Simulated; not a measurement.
# NaZn4Bi3, a composed functional: a self-consistent calculation at fixed positions

Program: an electronic-structure code (development build), plane waves with its own PAW datasets. The cell is a known structure type with other elements put in, then strained and with its atoms displaced. It was generated, and needn't be a real material.

## Input

Lengths are in Å, energies in eV and positions fractional. Keys for the starting density, mixing and convergence are left out.

```yaml
crystal:
  lattice:
    - [2.148099, 3.868502, 0.026622]
    - [-2.114929, 3.849352, 0.086047]
    - [-0.167172, -2.401728, 11.11445]
  atoms:
    - { symbol: Na, position: [0.445429, 0.545063, 0.493996] }
    - { symbol: Zn, position: [0.1225, 0.086406, 0.257505] }
    - { symbol: Zn, position: [0.911785, 0.929261, 0.702756] }
    - { symbol: Zn, position: [0.236032, 0.263674, 0.888788] }
    - { symbol: Zn, position: [0.727452, 0.696313, 0.099173] }
    - { symbol: Bi, position: [0.263864, 0.271165, 0.706705] }
    - { symbol: Bi, position: [0.785862, 0.716768, 0.298492] }
    - { symbol: Bi, position: [0.06167, 0.939733, 0.016922] }
kpoints:
  mp_grid: { grid: [5, 5, 2], shift: [0.0, 0.5, 0.5] }
magnetization:
  spin_polarized: false
scf:
  occupations: { method: fermi_dirac }
  lower_state_search: "off"
hamiltonian:
  pseudopotentials: { kind: paw }
  xc: { exchange: r2scan, correlation: pbesol }
basis:
  ecutwfc: 500
```

## Result

- Free energy: -52085.8098 eV per cell, -6510.7262 eV per atom (its zero depends on the PAW datasets)
- Energy extrapolated to zero smearing: -52085.7953 eV per cell
- Valence electrons: 102
- k-points at the start of the run: 25
- Spin: not polarised

Electrons near each atom are the smooth valence density's integral over a sphere (radii in Å: Na 1.40, Zn 1.40, Bi 1.40). The spheres may overlap, only waves up to 11 Å⁻¹ are summed, and the values aren't ionic charges.

| Atom | Electrons |
|---|---|
| Na 1 | 8.21 |
| Zn 2 | 11.59 |
| Zn 3 | 11.48 |
| Zn 4 | 11.75 |
| Zn 5 | 11.72 |
| Bi 6 | 13.47 |
| Bi 7 | 13.38 |
| Bi 8 | 13.17 |

Long-wave Fourier components of the smooth valence density, as its integral over the cell times exp(-iG·r), in electrons:

| h k l | d, Å | Re | Im |
|---|---|---|---|
| 0 0 1 | 11.145 | 11.8 | -1.54 |
| 0 0 2 | 5.572 | -14.8 | -5.78 |
| 1 1 -1 | 3.819 | 13.8 | -6.73 |
| 1 1 0 | 3.784 | -12.7 | -2.89 |
| 1 0 0 | 3.718 | 17.8 | -7.94 |
| 0 0 3 | 3.715 | 18.1 | -2.04 |
| 0 1 0 | 3.709 | 11.4 | 4.20 |
| 1 0 -1 | 3.663 | -5.89 | -0.79 |
| 0 1 -1 | 3.597 | -10.2 | -0.99 |
| 1 1 -2 | 3.463 | 18.6 | 5.41 |
| 0 1 1 | 3.446 | 30.3 | 1.57 |
| 1 0 1 | 3.405 | 28.2 | -3.18 |
| 1 1 1 | 3.386 | -27.7 | -6.09 |
| 1 0 -2 | 3.282 | -22.5 | 0.79 |

This state isn't known to be the ground state.
